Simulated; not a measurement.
# NiTiSn, PBE: a self-consistent calculation at fixed positions

Program: an electronic-structure code (development build), plane waves with its own PAW datasets. The cell is disordered. It was generated, and needn't be a real material.

## Input

Lengths are in Å, energies in eV and positions fractional. Keys for the starting density, mixing and convergence are left out.

```yaml
crystal:
  lattice:
    - [2.794985, -0.645537, 0.654297]
    - [0.155547, 4.544375, -0.463198]
    - [-0.552263, -0.467242, 4.304776]
  atoms:
    - { symbol: Ni, position: [0.824795, 0.565432, 0.60098] }
    - { symbol: Ti, position: [0.219147, 0.325583, 0.038946] }
    - { symbol: Sn, position: [0.499743, 0.945331, 0.371854] }
kpoints:
  mp_grid: { grid: [6, 4, 4], shift: [0.0, 0.5, 0.5] }
magnetization:
  spin_polarized: false
scf:
  occupations: { method: fermi_dirac }
  lower_state_search: "off"
hamiltonian:
  pseudopotentials: { kind: paw }
  xc: pbe
basis:
  ecutwfc: 420
```

## Result

- Free energy: -14363.4515 eV per cell, -4787.8172 eV per atom (its zero depends on the PAW datasets)
- Energy extrapolated to zero smearing: -14363.3940 eV per cell
- Valence electrons: 44
- k-points at the start of the run: 48
- Spin: not polarised

Electrons near each atom are the smooth valence density's integral over a sphere (radii in Å: Ni 1.38, Ti 1.40, Sn 1.40). The spheres may overlap, only waves up to 11 Å⁻¹ are summed, and the values aren't ionic charges.

| Atom | Electrons |
|---|---|
| Ni 1 | 17.56 |
| Ti 2 | 10.77 |
| Sn 3 | 12.46 |

Long-wave Fourier components of the smooth valence density, as the integral over the cell of the density times exp(-iG·r), in electrons:

| h k l | d, Å | Re | Im |
|---|---|---|---|
| 0 1 0 | 4.388 | -8.66 | 1.59 |
| 0 0 1 | 4.253 | -10.9 | -0.51 |
| 0 1 -1 | 3.394 | 4.22 | -0.55 |
| 1 0 0 | 2.868 | -0.50 | 5.09 |
| 0 1 1 | 2.799 | -1.07 | -23.5 |
| 1 -1 0 | 2.639 | -2.56 | -6.27 |
| 1 0 1 | 2.474 | -6.58 | -6.66 |
| 1 -1 1 | 2.462 | 19.2 | 14.8 |
| 1 0 -1 | 2.292 | 8.54 | -20.9 |
| 1 1 0 | 2.217 | -19.5 | -7.70 |
| 0 2 0 | 2.194 | 9.00 | -0.05 |
| 0 0 2 | 2.126 | 7.65 | -7.30 |
| 0 2 -1 | 2.122 | -20.3 | 6.14 |
| 0 1 -2 | 2.075 | -5.32 | -18.4 |

This state isn't known to be the ground state. Spin polarisation was switched off, and a magnetic state may lie much lower.
